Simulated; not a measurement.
# S8Cu4Cd2Sn2, PBE: a self-consistent calculation at fixed positions

Program: an electronic-structure code (development build), plane waves with its own PAW datasets. The cell is a known structure type with other elements put in, then strained and with its atoms displaced. It was generated, and needn't be a real material.

## Input

Lengths are in Å, energies in eV and positions fractional. Keys for the starting density, mixing and convergence are left out.

```yaml
crystal:
  lattice:
    - [8.222626, -0.127644, -0.109308]
    - [-0.108776, 6.712294, -0.053138]
    - [-0.089513, -0.051063, 6.465761]
  atoms:
    - { symbol: S, position: [0.22936, 0.331914, 0.360258] }
    - { symbol: S, position: [0.312773, 0.595231, 0.917803] }
    - { symbol: S, position: [0.757228, 0.304742, 0.387201] }
    - { symbol: S, position: [0.755132, 0.673162, 0.885962] }
    - { symbol: S, position: [0.991529, 0.163973, 0.825298] }
    - { symbol: S, position: [0.474255, 0.800762, 0.31044] }
    - { symbol: Cu, position: [0.247873, 0.346828, 0.003237] }
    - { symbol: Cu, position: [0.249692, 0.657482, 0.503116] }
    - { symbol: Cu, position: [0.746264, 0.339209, 0.010795] }
    - { symbol: Cu, position: [0.746145, 0.673178, 0.497296] }
    - { symbol: S, position: [0.98686, 0.861396, 0.378655] }
    - { symbol: S, position: [0.518063, 0.123153, 0.889403] }
    - { symbol: Cd, position: [0.963784, 0.869841, 0.997422] }
    - { symbol: Cd, position: [0.500599, 0.165411, 0.526216] }
    - { symbol: Sn, position: [0.985169, 0.174674, 0.518861] }
    - { symbol: Sn, position: [0.470938, 0.836792, 0.021415] }
kpoints:
  mp_grid: { grid: [3, 3, 3], shift: [0.0, 0.0, 0.0] }
magnetization:
  spin_polarized: false
scf:
  occupations: { method: fermi_dirac }
  lower_state_search: "off"
hamiltonian:
  pseudopotentials: { kind: paw }
  xc: pbe
basis:
  ecutwfc: 420
```

## Result

- Free energy: -62269.5417 eV per cell, -3891.8464 eV per atom (its zero depends on the PAW datasets)
- Energy extrapolated to zero smearing: -62269.5345 eV per cell
- Valence electrons: 192
- k-points at the start of the run: 14
- Spin: not polarised

Electrons near each atom are the smooth valence density's integral over a sphere (radii in Å: S 1.32, Cu 1.40, Cd 1.40, Sn 1.40). The spheres may overlap, only waves up to 11 Å⁻¹ are summed, and the values aren't ionic charges.

| Atom | Electrons |
|---|---|
| S 1 | 5.36 |
| S 2 | 6.12 |
| S 3 | 5.51 |
| S 4 | 5.45 |
| S 5 | 5.90 |
| S 6 | 5.99 |
| Cu 7 | 19.01 |
| Cu 8 | 18.25 |
| Cu 9 | 18.33 |
| Cu 10 | 18.21 |
| S 11 | 5.46 |
| S 12 | 5.61 |
| Cd 13 | 19.02 |
| Cd 14 | 18.72 |
| Sn 15 | 13.01 |
| Sn 16 | 13.37 |

Long-wave Fourier components of the smooth valence density, as its integral over the cell times exp(-iG·r), in electrons:

| h k l | d, Å | Re | Im |
|---|---|---|---|
| 1 0 0 | 8.217 | -1.81 | 4.12 |
| 0 1 0 | 6.709 | -4.09 | -2.74 |
| 0 0 1 | 6.463 | 1.99 | -0.28 |
| 1 -1 0 | 5.280 | 4.89 | 2.66 |
| 1 0 -1 | 5.149 | 8.24 | -0.65 |
| 1 1 0 | 5.117 | 3.15 | 11.2 |
| 1 0 1 | 5.013 | 5.39 | 1.60 |
| 0 1 -1 | 4.694 | -4.51 | -11.9 |
| 0 1 1 | 4.617 | 6.08 | -7.30 |
| 2 0 0 | 4.109 | -15.0 | 14.1 |
| 1 -1 -1 | 4.099 | 7.54 | 1.62 |
| 1 -1 1 | 4.080 | 11.1 | 5.05 |
| 1 1 -1 | 4.071 | 9.20 | 0.94 |
| 1 1 1 | 3.955 | 1.95 | -1.26 |

This state isn't known to be the ground state.
